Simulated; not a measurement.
# CeIr2Si2, PBE: a self-consistent calculation at fixed positions

Program: an electronic-structure code (development build), plane waves with its own PAW datasets. The cell is disordered. It was generated, and needn't be a real material.

## Input

Lengths are in Å, energies in eV and positions fractional. Keys for the starting density, mixing and convergence are left out.

```yaml
crystal:
  lattice:
    - [4.417175, 1.42386, -0.385491]
    - [-1.055746, 3.743798, -0.501753]
    - [0.651583, -0.224595, 5.355086]
  atoms:
    - { symbol: Ce, position: [0.439561, 0.310886, 0.102331] }
    - { symbol: Ir, position: [0.936312, 0.866406, 0.244834] }
    - { symbol: Ir, position: [0.568279, 0.631949, 0.643914] }
    - { symbol: Si, position: [0.063276, 0.672178, 0.791841] }
    - { symbol: Si, position: [0.22577, 0.118578, 0.60655] }
kpoints:
  mp_grid: { grid: [4, 5, 4], shift: [0.5, 0.5, 0.5] }
magnetization:
  spin_polarized: false
scf:
  occupations: { method: fermi_dirac }
  lower_state_search: "off"
hamiltonian:
  pseudopotentials: { kind: paw }
  xc: pbe
basis:
  ecutwfc: 420
```

## Result

- Free energy: -31719.5346 eV per cell, -6343.9069 eV per atom (its zero depends on the PAW datasets)
- Energy extrapolated to zero smearing: -31719.4449 eV per cell
- Valence electrons: 54
- k-points at the start of the run: 40
- Spin: not polarised

Electrons near each atom are the smooth valence density's integral over a sphere (radii in Å: Ce 1.40, Ir 1.40, Si 1.40). The spheres may overlap, only waves up to 11 Å⁻¹ are summed, and the values aren't ionic charges.

| Atom | Electrons |
|---|---|
| Ce 1 | 9.37 |
| Ir 2 | 15.89 |
| Ir 3 | 16.05 |
| Si 4 | 3.86 |
| Si 5 | 3.81 |

Long-wave Fourier components of the smooth valence density, as its integral over the cell times exp(-iG·r), in electrons:

| h k l | d, Å | Re | Im |
|---|---|---|---|
| 0 0 1 | 5.289 | -2.84 | -3.94 |
| 1 0 0 | 4.650 | -4.46 | 4.70 |
| 0 1 0 | 3.838 | -2.00 | 12.4 |
| 1 0 1 | 3.545 | 3.69 | -17.5 |
| 0 1 -1 | 3.453 | 4.15 | 4.35 |
| 1 0 -1 | 3.442 | 1.80 | 10.4 |
| 1 1 0 | 3.039 | 5.73 | 4.70 |
| 1 -1 0 | 2.887 | 20.4 | -4.53 |
| 0 1 1 | 2.847 | 1.17 | -16.8 |
| 1 1 -1 | 2.809 | -19.1 | 11.0 |
| 1 -1 1 | 2.736 | -10.9 | -7.60 |
| 0 0 2 | 2.644 | -10.2 | -12.7 |
| 1 1 1 | 2.489 | 13.9 | 6.99 |
| 0 1 -2 | 2.415 | -6.83 | -13.4 |

This state isn't known to be the ground state.
